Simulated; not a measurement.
# Cu2Bi4O8, PBE: a self-consistent calculation at fixed positions

Program: an electronic-structure code (development build), plane waves with its own PAW datasets. The cell is strained, with displaced atoms. It was generated, and needn't be a real material.

## Input

Lengths are in Å, energies in eV and positions fractional. Keys for the starting density, mixing and convergence are left out.

```yaml
crystal:
  lattice:
    - [0.002538, 0.032342, 5.922864]
    - [4.432928, -4.392339, 2.939682]
    - [4.333368, 4.295317, -2.935978]
  atoms:
    - { symbol: Cu, position: [0.154597, 0.016351, 0.994308] }
    - { symbol: Cu, position: [0.682652, 0.999851, 0.00547] }
    - { symbol: Bi, position: [0.323926, 0.846498, 0.489118] }
    - { symbol: Bi, position: [0.185831, 0.508595, 0.838759] }
    - { symbol: Bi, position: [0.689451, 0.154149, 0.514427] }
    - { symbol: Bi, position: [0.830076, 0.509414, 0.178899] }
    - { symbol: O, position: [0.832261, 0.918067, 0.28278] }
    - { symbol: O, position: [0.758163, 0.703349, 0.910059] }
    - { symbol: O, position: [0.46445, 0.090248, 0.71686] }
    - { symbol: O, position: [0.534732, 0.300262, 0.111319] }
    - { symbol: O, position: [0.273481, 0.116204, 0.302224] }
    - { symbol: O, position: [0.365053, 0.7122, 0.117234] }
    - { symbol: O, position: [0.076216, 0.89908, 0.697377] }
    - { symbol: O, position: [0.947755, 0.297289, 0.905939] }
kpoints:
  mp_grid: { grid: [4, 3, 3], shift: [0.0, 0.5, 0.0] }
magnetization:
  spin_polarized: false
scf:
  occupations: { method: fermi_dirac }
  lower_state_search: "off"
hamiltonian:
  pseudopotentials: { kind: paw }
  xc: pbe
basis:
  ecutwfc: 420
```

## Result

- Free energy: -67368.0180 eV per cell, -4812.0013 eV per atom (its zero depends on the PAW datasets)
- Energy extrapolated to zero smearing: -67367.9481 eV per cell
- Valence electrons: 146
- k-points at the start of the run: 19
- Spin: not polarised

Electrons near each atom are the smooth valence density's integral over a sphere (radii in Å: Cu 1.40, Bi 1.40, O 0.95). The spheres may overlap, only waves up to 11 Å⁻¹ are summed, and the values aren't ionic charges.

| Atom | Electrons |
|---|---|
| Cu 1 | 19.08 |
| Cu 2 | 19.47 |
| Bi 3 | 12.63 |
| Bi 4 | 12.58 |
| Bi 5 | 12.68 |
| Bi 6 | 12.60 |
| O 7 | 5.66 |
| O 8 | 5.56 |
| O 9 | 5.60 |
| O 10 | 5.57 |
| O 11 | 5.57 |
| O 12 | 5.57 |
| O 13 | 5.63 |
| O 14 | 5.59 |

Long-wave Fourier components of the smooth valence density, as its integral over the cell times exp(-iG·r), in electrons:

| h k l | d, Å | Re | Im |
|---|---|---|---|
| 0 1 0 | 6.251 | 36.6 | -1.01 |
| 0 0 1 | 6.114 | 34.4 | -1.64 |
| 1 0 0 | 4.924 | 1.12 | 1.25 |
| 1 1 0 | 4.910 | 1.44 | 1.09 |
| 1 0 -1 | 4.905 | -0.74 | -0.15 |
| 1 1 -1 | 4.874 | 0.40 | -1.18 |
| 0 1 1 | 4.382 | 2.27 | 0.21 |
| 0 1 -1 | 4.359 | 0.56 | -1.97 |
| 1 -1 0 | 3.293 | -15.9 | -5.00 |
| 1 -1 -1 | 3.293 | 23.5 | 11.2 |
| 1 2 0 | 3.281 | 19.6 | 7.48 |
| 1 2 -1 | 3.265 | -24.6 | -6.57 |
| 1 1 1 | 3.255 | -19.0 | -3.02 |
| 1 0 1 | 3.254 | 20.7 | 10.3 |

This state isn't known to be the ground state.
